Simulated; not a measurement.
# Tl3Y, PBE: a self-consistent calculation at fixed positions

Program: an electronic-structure code (development build), plane waves with its own PAW datasets. The cell is strained, with displaced atoms. It was generated, and needn't be a real material.

## Input

Lengths are in Å, energies in eV and positions fractional. Keys for the starting density, mixing and convergence are left out.

```yaml
crystal:
  lattice:
    - [4.447422, -0.017072, 0.01032]
    - [-0.017072, 4.56957, -0.029086]
    - [0.01032, -0.029086, 4.536343]
  atoms:
    - { symbol: Tl, position: [0.980077, 0.511243, 0.527359] }
    - { symbol: Tl, position: [0.490428, 0.064667, 0.490597] }
    - { symbol: Tl, position: [0.544961, 0.52358, 0.044105] }
    - { symbol: "Y", position: [0.999581, 0.008131, 0.027539] }
kpoints:
  mp_grid: { grid: [4, 4, 4], shift: [0.5, 0.5, 0.5] }
magnetization:
  spin_polarized: false
scf:
  occupations: { method: fermi_dirac, width: 0.1104 }
  lower_state_search: "off"
hamiltonian:
  pseudopotentials: { kind: paw }
  xc: pbe
basis:
  ecutwfc: 420
```

## Result

- Free energy: -38180.9627 eV per cell, -9545.2407 eV per atom (its zero depends on the PAW datasets)
- Energy extrapolated to zero smearing: -38180.9094 eV per cell
- Valence electrons: 50
- k-points at the start of the run: 32
- Spin: not polarised

Electrons near each atom are the smooth valence density's integral over a sphere (radii in Å: Tl 1.40, Y 1.40). The spheres may overlap, only waves up to 11 Å⁻¹ are summed, and the values aren't ionic charges.

| Atom | Electrons |
|---|---|
| Tl 1 | 11.47 |
| Tl 2 | 11.47 |
| Tl 3 | 11.48 |
| Y 4 | 8.99 |

Long-wave Fourier components of the smooth valence density, as its integral over the cell times exp(-iG·r), in electrons:

| h k l | d, Å | Re | Im |
|---|---|---|---|
| 0 1 0 | 4.569 | -2.64 | -2.08 |
| 0 0 1 | 4.536 | -2.30 | -2.86 |
| 1 0 0 | 4.447 | -1.66 | 3.28 |
| 0 1 -1 | 3.240 | -1.06 | 3.86 |
| 1 -1 0 | 3.199 | -0.97 | -5.44 |
| 0 1 1 | 3.199 | -1.09 | 2.54 |
| 1 0 1 | 3.183 | -0.83 | 4.18 |
| 1 1 0 | 3.175 | -2.06 | -1.23 |
| 1 0 -1 | 3.168 | -1.59 | -1.10 |
| 1 -1 1 | 2.629 | 20.7 | 0.22 |
| 1 1 -1 | 2.608 | 21.1 | -1.34 |
| 1 -1 -1 | 2.599 | 20.7 | 6.18 |
| 1 1 1 | 2.594 | 19.8 | -7.01 |
| 0 2 0 | 2.285 | 16.1 | -5.94 |

This state isn't known to be the ground state.
